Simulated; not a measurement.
# PtTe6Zn, PBE: a self-consistent calculation at fixed positions

Program: an electronic-structure code (development build), plane waves with its own PAW datasets. The cell is a known structure type with other elements put in, then strained and with its atoms displaced. It was generated, and needn't be a real material.

## Input

Lengths are in Å, energies in eV and positions fractional. Keys for the starting density, mixing and convergence are left out.

```yaml
crystal:
  lattice:
    - [3.566155, 5.926258, -0.053315]
    - [-3.255976, 5.747176, -0.17306]
    - [0.007375, -4.012044, 6.51305]
  atoms:
    - { symbol: Pt, position: [0.986681, 0.992779, 0.990399] }
    - { symbol: Te, position: [0.265871, 0.654775, 0.744713] }
    - { symbol: Te, position: [0.89979, 0.209154, 0.749916] }
    - { symbol: Te, position: [0.607891, 0.852538, 0.734618] }
    - { symbol: Te, position: [0.758639, 0.360072, 0.263618] }
    - { symbol: Te, position: [0.137227, 0.767975, 0.235691] }
    - { symbol: Te, position: [0.363538, 0.122272, 0.261488] }
    - { symbol: Zn, position: [0.496074, 0.507573, 0.534738] }
kpoints:
  mp_grid: { grid: [3, 4, 3], shift: [0.0, 0.0, 0.5] }
magnetization:
  spin_polarized: false
scf:
  occupations: { method: fermi_dirac }
  lower_state_search: "off"
hamiltonian:
  pseudopotentials: { kind: paw }
  xc: pbe
basis:
  ecutwfc: 420
```

## Result

- Free energy: -57718.6995 eV per cell, -7214.8374 eV per atom (its zero depends on the PAW datasets)
- Energy extrapolated to zero smearing: -57718.5659 eV per cell
- Valence electrons: 126
- k-points at the start of the run: 19
- Spin: not polarised

Electrons near each atom are the smooth valence density's integral over a sphere (radii in Å: Pt 1.40, Te 1.40, Zn 1.40). The spheres may overlap, only waves up to 11 Å⁻¹ are summed, and the values aren't ionic charges.

| Atom | Electrons |
|---|---|
| Pt 1 | 17.24 |
| Te 2 | 14.10 |
| Te 3 | 14.03 |
| Te 4 | 14.09 |
| Te 5 | 13.95 |
| Te 6 | 14.03 |
| Te 7 | 13.98 |
| Zn 8 | 11.73 |

Long-wave Fourier components of the smooth valence density, as its integral over the cell times exp(-iG·r), in electrons:

| h k l | d, Å | Re | Im |
|---|---|---|---|
| 0 0 1 | 6.431 | 2.51 | 3.38 |
| 1 0 0 | 5.769 | 4.51 | -2.94 |
| 1 1 -1 | 5.641 | 4.33 | -1.01 |
| 0 1 0 | 5.434 | 11.1 | 3.64 |
| 1 0 -1 | 5.083 | 36.6 | 2.69 |
| 0 1 -1 | 5.050 | 39.0 | 1.60 |
| 1 1 0 | 4.903 | 40.6 | -6.08 |
| 1 1 -2 | 3.790 | 5.27 | 11.0 |
| 1 0 1 | 3.787 | 15.8 | -2.63 |
| 0 1 1 | 3.607 | 8.89 | 0.98 |
| 2 1 -1 | 3.455 | -7.90 | 2.74 |
| 1 -1 0 | 3.406 | -5.17 | 3.73 |
| 1 2 -1 | 3.299 | -5.70 | -1.54 |
| 0 1 -2 | 3.281 | -7.46 | -4.91 |

This state isn't known to be the ground state.
